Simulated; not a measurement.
# O4HoClBi2, PBE +U: a self-consistent calculation at fixed positions

Program: an electronic-structure code (development build), plane waves with its own PAW datasets. The cell is a known structure type with other elements put in, at an estimated volume. It was generated, and needn't be a real material.

## Input

Lengths are in Å, energies in eV and positions fractional. Keys for the starting density, mixing and convergence are left out.

```yaml
crystal:
  lattice:
    - [3.82405132, 0.0, 0.0]
    - [0.0, 3.82405132, 0.0]
    - [0.0, 0.0, 8.78524605]
  atoms:
    - { symbol: O, position: [0.5, 0.0, 0.839] }
    - { symbol: O, position: [0.0, 0.5, 0.839] }
    - { symbol: O, position: [0.5, 0.0, 0.161] }
    - { symbol: O, position: [0.0, 0.5, 0.161] }
    - { symbol: Ho, position: [0.0, 0.0, 0.0] }
    - { symbol: Cl, position: [0.0, 0.0, 0.5] }
    - { symbol: Bi, position: [0.5, 0.5, 0.7151] }
    - { symbol: Bi, position: [0.5, 0.5, 0.2849] }
kpoints:
  mp_grid: { grid: [5, 5, 2], shift: [0.0, 0.0, 0.0] }
magnetization:
  spin_polarized: true
scf:
  occupations: { method: gaussian, width: 0.1974 }
hamiltonian:
  pseudopotentials: { kind: paw }
  xc: pbe
  hubbard:
    projectors: all-electron-ortho-atomic
    sites: [{ species: Ho, l: f, u: 3.29, j: 0.93 }]
basis:
  ecutwfc: 420
```

## Result

- Free energy: -39468.2930 eV per cell, -4933.5366 eV per atom (its zero depends on the PAW datasets)
- Energy extrapolated to zero smearing: -39468.2930 eV per cell
- Valence electrons: 82
- k-points at the start of the run: 26 (the crystal's symmetry wasn't imposed)
- Spin: collinear
- Total spin moment of the cell: about 4.0 μB

Electrons near each atom are the smooth valence density's integral over a sphere (radii in Å: O 0.95, Ho 1.40, Cl 1.28, Bi 1.40). The spheres may overlap, only waves up to 11 Å⁻¹ are summed, and the values aren't ionic charges. The spin moments are the program's own, from other spheres that don't overlap.

| Atom | Electrons | Spin moment, μB |
|---|---|---|
| O 1 | 5.72 | 0.01 |
| O 2 | 5.72 | 0.01 |
| O 3 | 5.72 | 0.01 |
| O 4 | 5.72 | 0.01 |
| Ho 5 | 18.84 | 3.93 |
| Cl 6 | 6.21 | 0.00 |
| Bi 7 | 12.80 | 0.00 |
| Bi 8 | 12.80 | 0.00 |

Eigenvalues of the Hubbard occupation matrices (spin up; spin down):

- Ho 5 4f: 1.00 1.00 1.00 1.00 1.00 1.00 1.00; 0.01 0.01 0.01 0.04 1.00 1.00 1.00

Long-wave Fourier components of the smooth valence density, as its integral over the cell times exp(-iG·r), in electrons:

| h k l | d, Å | Re | Im |
|---|---|---|---|
| 0 0 1 | 8.785 | 19.5 | 0.00 |
| 0 0 2 | 4.393 | -6.93 | 0.00 |
| 0 1 0 | 3.824 | 0.85 | 0.00 |
| 1 0 0 | 3.824 | 0.85 | 0.00 |
| 0 1 1 | 3.506 | 14.6 | 0.00 |
| 0 1 -1 | 3.506 | 14.6 | 0.00 |
| 1 0 1 | 3.506 | 14.6 | 0.00 |
| 1 0 -1 | 3.506 | 14.6 | 0.00 |
| 0 0 3 | 2.928 | 1.45 | 0.00 |
| 0 1 2 | 2.884 | 30.0 | 0.00 |
| 0 1 -2 | 2.884 | 30.0 | 0.00 |
| 1 0 2 | 2.884 | 30.0 | 0.00 |
| 1 0 -2 | 2.884 | 30.0 | 0.00 |
| 1 1 0 | 2.704 | 12.6 | 0.00 |

This state isn't known to be the ground state. An open f shell has many self-consistent states, and a run often ends in a higher one.
